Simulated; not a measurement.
# Ga4Sc2, PBEsol: a self-consistent calculation at fixed positions

Program: an electronic-structure code (development build), plane waves with its own PAW datasets. The cell is strained, with displaced atoms. It was generated, and needn't be a real material.

## Input

Lengths are in Å, energies in eV and positions fractional. Keys for the starting density, mixing and convergence are left out.

```yaml
crystal:
  lattice:
    - [-0.03622, 4.273752, -0.05368]
    - [6.582585, -2.195695, 0.162091]
    - [-0.086211, 0.055566, -4.247698]
  atoms:
    - { symbol: Ga, position: [0.210291, 0.42279, 0.50337] }
    - { symbol: Ga, position: [0.808937, 0.618621, 0.493016] }
    - { symbol: Sc, position: [0.358159, 0.713124, 0.01114] }
    - { symbol: Sc, position: [0.657634, 0.301915, 0.996607] }
    - { symbol: Ga, position: [0.494868, 0.999559, 0.495644] }
    - { symbol: Ga, position: [0.014788, 0.991116, 0.008126] }
kpoints:
  mp_grid: { grid: [5, 3, 4], shift: [0.0, 0.0, 0.0] }
magnetization:
  spin_polarized: false
scf:
  occupations: { method: fermi_dirac }
  lower_state_search: "off"
hamiltonian:
  pseudopotentials: { kind: paw }
  xc: pbesol
basis:
  ecutwfc: 420
```

## Result

- Free energy: -19198.2779 eV per cell, -3199.7130 eV per atom (its zero depends on the PAW datasets)
- Energy extrapolated to zero smearing: -19198.2233 eV per cell
- Valence electrons: 74
- k-points at the start of the run: 31
- Spin: not polarised

Electrons near each atom are the smooth valence density's integral over a sphere (radii in Å: Ga 1.40, Sc 1.40). The spheres may overlap, only waves up to 11 Å⁻¹ are summed, and the values aren't ionic charges.

| Atom | Electrons |
|---|---|
| Ga 1 | 12.12 |
| Ga 2 | 12.10 |
| Sc 3 | 9.55 |
| Sc 4 | 9.44 |
| Ga 5 | 11.94 |
| Ga 6 | 11.94 |

Long-wave Fourier components of the smooth valence density, as its integral over the cell times exp(-iG·r), in electrons:

| h k l | d, Å | Re | Im |
|---|---|---|---|
| 0 1 0 | 6.560 | -0.77 | 3.47 |
| 0 0 1 | 4.244 | -5.17 | -1.47 |
| 1 -1 0 | 4.082 | -3.50 | -1.36 |
| 1 0 0 | 4.043 | -2.89 | -1.27 |
| 0 1 -1 | 3.631 | 11.1 | -0.80 |
| 0 1 1 | 3.499 | 13.0 | -1.92 |
| 0 2 0 | 3.280 | 13.7 | 0.54 |
| 1 -2 0 | 3.082 | -2.71 | -4.49 |
| 1 1 0 | 3.031 | -2.57 | 0.96 |
| 1 -1 1 | 2.998 | 4.66 | -1.55 |
| 1 0 1 | 2.944 | 5.21 | 0.04 |
| 1 0 -1 | 2.911 | 5.10 | 0.24 |
| 1 -1 -1 | 2.890 | 5.04 | -1.29 |
| 0 2 -1 | 2.648 | -14.2 | 3.59 |

This state isn't known to be the ground state.
